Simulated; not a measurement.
# Sr4Pd4In2, a composed functional: a self-consistent calculation at fixed positions

Program: an electronic-structure code (development build), plane waves with its own PAW datasets. The cell is strained, with displaced atoms. It was generated, and needn't be a real material.

## Input

Lengths are in Å, energies in eV and positions fractional. Keys for the starting density, mixing and convergence are left out.

```yaml
crystal:
  lattice:
    - [0.006891, 5.888193, -0.00435]
    - [5.107275, -2.938109, -0.006111]
    - [1.92737, 0.00806, -7.839985]
  atoms:
    - { symbol: Sr, position: [0.471543, 0.735864, 0.636116] }
    - { symbol: Sr, position: [0.80702, 0.315499, 0.8398] }
    - { symbol: Sr, position: [0.503262, 0.251087, 0.353518] }
    - { symbol: Sr, position: [0.206065, 0.696799, 0.148535] }
    - { symbol: Pd, position: [0.27731, 0.277501, 0.982537] }
    - { symbol: Pd, position: [0.967889, 0.728307, 0.498344] }
    - { symbol: Pd, position: [0.681491, 0.728803, 0.989703] }
    - { symbol: Pd, position: [0.054181, 0.341584, 0.487396] }
    - { symbol: In, position: [0.098872, 0.994478, 0.766718] }
    - { symbol: In, position: [0.885816, 0.036563, 0.257045] }
kpoints:
  mp_grid: { grid: [4, 4, 3], shift: [0.0, 0.0, 0.0] }
magnetization:
  spin_polarized: false
scf:
  occupations: { method: tetrahedron }
  lower_state_search: "off"
hamiltonian:
  pseudopotentials: { kind: paw }
  xc: { exchange: r2scan, correlation: pbe }
basis:
  ecutwfc: 500
```

## Result

- Free energy: -53387.8412 eV per cell, -5338.7841 eV per atom (its zero depends on the PAW datasets)
- Valence electrons: 138
- k-points at the start of the run: 26
- Spin: not polarised

Electrons near each atom are the smooth valence density's integral over a sphere (radii in Å: Sr 1.40, Pd 1.40, In 1.40). The spheres may overlap, only waves up to 11 Å⁻¹ are summed, and the values aren't ionic charges.

| Atom | Electrons |
|---|---|
| Sr 1 | 8.13 |
| Sr 2 | 8.11 |
| Sr 3 | 8.10 |
| Sr 4 | 8.12 |
| Pd 5 | 17.46 |
| Pd 6 | 17.45 |
| Pd 7 | 17.41 |
| Pd 8 | 17.44 |
| In 9 | 11.69 |
| In 10 | 11.64 |

Long-wave Fourier components of the smooth valence density, as its integral over the cell times exp(-iG·r), in electrons:

| h k l | d, Å | Re | Im |
|---|---|---|---|
| 0 0 1 | 7.837 | -0.50 | 1.37 |
| 1 0 0 | 5.068 | 27.3 | -3.77 |
| 1 -1 0 | 5.059 | 26.9 | 6.31 |
| 0 1 0 | 4.961 | -0.42 | 0.60 |
| 0 1 1 | 4.738 | 0.95 | -2.39 |
| 1 0 1 | 4.519 | -22.6 | -0.28 |
| 1 -1 -1 | 4.507 | 19.6 | -0.70 |
| 1 0 -1 | 4.034 | -28.4 | 0.73 |
| 1 -1 1 | 4.034 | 29.0 | 7.37 |
| 0 0 2 | 3.918 | 29.8 | 9.63 |
| 0 1 -1 | 3.799 | 6.38 | -1.36 |
| 0 1 2 | 3.513 | -5.15 | 6.24 |
| 1 0 2 | 3.304 | -2.87 | -0.39 |
| 1 -1 -2 | 3.298 | 5.89 | -4.15 |

This state isn't known to be the ground state.
